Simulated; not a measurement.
# Si2Zr2F8, a composed functional: a self-consistent calculation at fixed positions

Program: an electronic-structure code (development build), plane waves with its own PAW datasets. The cell is a known structure type with other elements put in, then strained and with its atoms displaced. It was generated, and needn't be a real material.

## Input

Lengths are in Å, energies in eV and positions fractional. Keys for the starting density, mixing and convergence are left out.

```yaml
crystal:
  lattice:
    - [-3.536322, 3.426051, 3.185173]
    - [3.553849, -3.509369, 3.296533]
    - [3.586156, 3.559202, -3.277178]
  atoms:
    - { symbol: Si, position: [0.384353, 0.609955, 0.732161] }
    - { symbol: Si, position: [0.624359, 0.405838, 0.298447] }
    - { symbol: Zr, position: [0.864168, 0.101953, 0.748773] }
    - { symbol: Zr, position: [0.152376, 0.875284, 0.256797] }
    - { symbol: F, position: [0.256579, 0.190274, 0.094732] }
    - { symbol: F, position: [0.235404, 0.667963, 0.968865] }
    - { symbol: F, position: [0.696669, 0.231793, 0.472078] }
    - { symbol: F, position: [0.21632, 0.28992, 0.59539] }
    - { symbol: F, position: [0.749118, 0.833028, 0.970201] }
    - { symbol: F, position: [0.814805, 0.756544, 0.484598] }
    - { symbol: F, position: [0.362905, 0.798276, 0.553135] }
    - { symbol: F, position: [0.82169, 0.391924, 0.078386] }
kpoints:
  mp_grid: { grid: [4, 4, 4], shift: [0.5, 0.0, 0.5] }
magnetization:
  spin_polarized: false
scf:
  occupations: { method: fermi_dirac, width: 0.0145 }
  lower_state_search: "off"
hamiltonian:
  pseudopotentials: { kind: paw }
  xc: { exchange: r2scan, correlation: pbe }
basis:
  ecutwfc: 500
```

## Result

- Free energy: -16141.1401 eV per cell, -1345.0950 eV per atom (its zero depends on the PAW datasets)
- Energy extrapolated to zero smearing: -16141.1358 eV per cell
- Valence electrons: 88
- k-points at the start of the run: 32
- Spin: not polarised

Electrons near each atom are the smooth valence density's integral over a sphere (radii in Å: Si 1.40, Zr 1.40, F 0.96). The spheres may overlap, only waves up to 11 Å⁻¹ are summed, and the values aren't ionic charges.

| Atom | Electrons |
|---|---|
| Si 1 | 5.89 |
| Si 2 | 5.10 |
| Zr 3 | 10.12 |
| Zr 4 | 10.08 |
| F 5 | 6.85 |
| F 6 | 6.79 |
| F 7 | 6.84 |
| F 8 | 6.91 |
| F 9 | 6.83 |
| F 10 | 6.88 |
| F 11 | 6.85 |
| F 12 | 6.75 |

Long-wave Fourier components of the smooth valence density, as its integral over the cell times exp(-iG·r), in electrons:

| h k l | d, Å | Re | Im |
|---|---|---|---|
| 0 0 1 | 5.028 | -1.91 | -0.08 |
| 1 -1 0 | 4.957 | -0.71 | 2.30 |
| 0 1 -1 | 4.813 | -5.79 | 0.14 |
| 0 1 0 | 4.812 | 8.07 | 2.21 |
| 1 0 -1 | 4.785 | 10.4 | -1.23 |
| 1 0 0 | 4.689 | 7.88 | -0.17 |
| 1 -1 -1 | 3.570 | 22.9 | -2.23 |
| 1 -1 1 | 3.491 | -22.1 | 3.17 |
| 1 1 -1 | 3.240 | 2.94 | -0.60 |
| 1 0 -2 | 2.875 | 4.52 | 6.00 |
| 0 1 -2 | 2.860 | 4.18 | 4.25 |
| 1 -2 0 | 2.860 | 6.86 | 3.48 |
| 0 1 1 | 2.859 | -2.02 | 2.37 |
| 1 -2 1 | 2.839 | 9.42 | 1.60 |

This state isn't known to be the ground state.
